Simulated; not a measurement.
# Os4La2, HSE06: a self-consistent calculation at fixed positions

Program: an electronic-structure code (development build), plane waves with its own PAW datasets. The cell is a known structure type with other elements put in, then strained and with its atoms displaced. It was generated, and needn't be a real material.

## Input

Lengths are in Å, energies in eV and positions fractional. Keys for the starting density, mixing and convergence are left out.

```yaml
crystal:
  lattice:
    - [-0.02198, 3.929114, 3.909192]
    - [3.84108, 0.018609, 3.868603]
    - [3.865382, 3.912826, -0.005693]
  atoms:
    - { symbol: Os, position: [0.662367, 0.56179, 0.671745] }
    - { symbol: Os, position: [0.092366, 0.578682, 0.694589] }
    - { symbol: Os, position: [0.679404, 0.567507, 0.152564] }
    - { symbol: Os, position: [0.712009, 0.068003, 0.599676] }
    - { symbol: La, position: [0.995714, 0.982026, 0.976567] }
    - { symbol: La, position: [0.256883, 0.242404, 0.230243] }
kpoints:
  mp_grid: { grid: [2, 2, 2], shift: [0, 0, 0] }
magnetization:
  spin_polarized: false
scf:
  occupations: { method: fermi_dirac }
hamiltonian:
  pseudopotentials: { kind: paw }
  xc: hse06
basis:
  ecutwfc: 420
```

## Result

The hybrid ran on the mesh above. Its free energy and density were then corrected to a 4×4×4 mesh, by adding the change that a PBE run showed between the two meshes.

- Free energy: -58050.7866 eV per cell, -9675.1311 eV per atom (its zero depends on the PAW datasets)
- Valence electrons: 86
- k-points at the start of the run: 8
- Spin: not polarised

Electrons near each atom are the smooth valence density's integral over a sphere (radii in Å: Os 1.40, La 1.40). The spheres may overlap, only waves up to 11 Å⁻¹ are summed, and the values aren't ionic charges.

| Atom | Electrons |
|---|---|
| Os 1 | 15.01 |
| Os 2 | 15.19 |
| Os 3 | 15.04 |
| Os 4 | 15.03 |
| La 5 | 8.45 |
| La 6 | 8.39 |

Long-wave Fourier components of the smooth valence density, as its integral over the cell times exp(-iG·r), in electrons:

| h k l | d, Å | Re | Im |
|---|---|---|---|
| 1 0 0 | 4.521 | 2.16 | 20.3 |
| 0 0 1 | 4.496 | -5.34 | 13.9 |
| 1 1 1 | 4.487 | -11.6 | -8.73 |
| 0 1 0 | 4.458 | -15.1 | 4.44 |
| 1 0 1 | 3.912 | -1.90 | 1.11 |
| 1 1 0 | 3.891 | -1.24 | -0.66 |
| 0 1 1 | 3.864 | -8.29 | -0.97 |
| 2 1 1 | 2.771 | 4.98 | -6.36 |
| 1 0 -1 | 2.758 | 6.40 | -9.47 |
| 1 1 2 | 2.750 | 6.67 | 6.41 |
| 1 -1 0 | 2.748 | 6.17 | -3.61 |
| 0 1 -1 | 2.747 | 3.89 | 4.48 |
| 1 2 1 | 2.726 | 6.20 | 1.53 |
| 2 0 1 | 2.363 | 13.8 | 7.18 |

This state isn't known to be the ground state.
